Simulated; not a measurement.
# Hf2P4, a composed functional: a self-consistent calculation at fixed positions

Program: an electronic-structure code (development build), plane waves with its own PAW datasets. The cell is a known structure type with other elements put in, at an estimated volume. It was generated, and needn't be a real material.

## Input

Lengths are in Å, energies in eV and positions fractional. Keys for the starting density, mixing and convergence are left out.

```yaml
crystal:
  lattice:
    - [3.37796, 2.980284, 0.0]
    - [3.37796, -2.980284, 0.0]
    - [2.954811, 0.0, -5.197187]
  atoms:
    - { symbol: Hf, position: [0.5, 0.0, 0.0] }
    - { symbol: Hf, position: [0.0, 0.5, 0.5] }
    - { symbol: P, position: [0.3148, 0.0842, 0.6639] }
    - { symbol: P, position: [0.9158, 0.6852, 0.8361] }
    - { symbol: P, position: [0.6852, 0.9158, 0.3361] }
    - { symbol: P, position: [0.0842, 0.3148, 0.1639] }
kpoints:
  mp_grid: { grid: [3, 3, 2], shift: [0, 0, 0] }
magnetization:
  spin_polarized: false
scf:
  occupations: { method: fermi_dirac, width: 0.0224 }
hamiltonian:
  pseudopotentials: { kind: paw }
  xc:
    exchange: pbe
    correlation: pbe
    exx: { coeff: 0.327, omega: 0.272 }
basis:
  ecutwfc: 420
```

## Result

The hybrid ran on the mesh above. Its free energy and density were then corrected to a 4×4×4 mesh, by adding the change that a PBE run showed between the two meshes.

- Free energy: -34465.7683 eV per cell, -5744.2947 eV per atom (its zero depends on the PAW datasets)
- Valence electrons: 72
- k-points at the start of the run: 8
- Spin: not polarised

Electrons near each atom are the smooth valence density's integral over a sphere (radii in Å: Hf 1.40, P 1.39). The spheres may overlap, only waves up to 11 Å⁻¹ are summed, and the values aren't ionic charges.

| Atom | Electrons |
|---|---|
| Hf 1 | 24.50 |
| Hf 2 | 24.50 |
| P 3 | 5.00 |
| P 4 | 5.00 |
| P 5 | 5.00 |
| P 6 | 5.00 |

Long-wave Fourier components of the smooth valence density, as the integral over the cell of the density times exp(-iG·r), in electrons:

| h k l | d, Å | Re | Im |
|---|---|---|---|
| 0 1 0 | 4.184 | 2.81 | 0.00 |
| 1 0 0 | 4.184 | 2.81 | 0.00 |
| 0 1 1 | 4.023 | 35.1 | 0.00 |
| 1 0 1 | 4.023 | -35.1 | 0.00 |
| 1 -1 0 | 2.980 | -33.6 | 0.00 |
| 1 1 0 | 2.937 | -40.2 | 0.00 |
| 0 1 -1 | 2.811 | 32.4 | 0.00 |
| 1 0 -1 | 2.811 | -32.4 | 0.00 |
| 1 1 2 | 2.727 | -33.1 | 0.00 |
| 0 1 2 | 2.668 | -3.89 | 0.00 |
| 1 0 2 | 2.668 | -3.89 | 0.00 |
| 0 0 2 | 2.599 | 28.8 | 0.00 |
| 1 -1 1 | 2.585 | 4.01 | 0.00 |
| 1 -1 -1 | 2.585 | -4.01 | 0.00 |

This state isn't known to be the ground state.
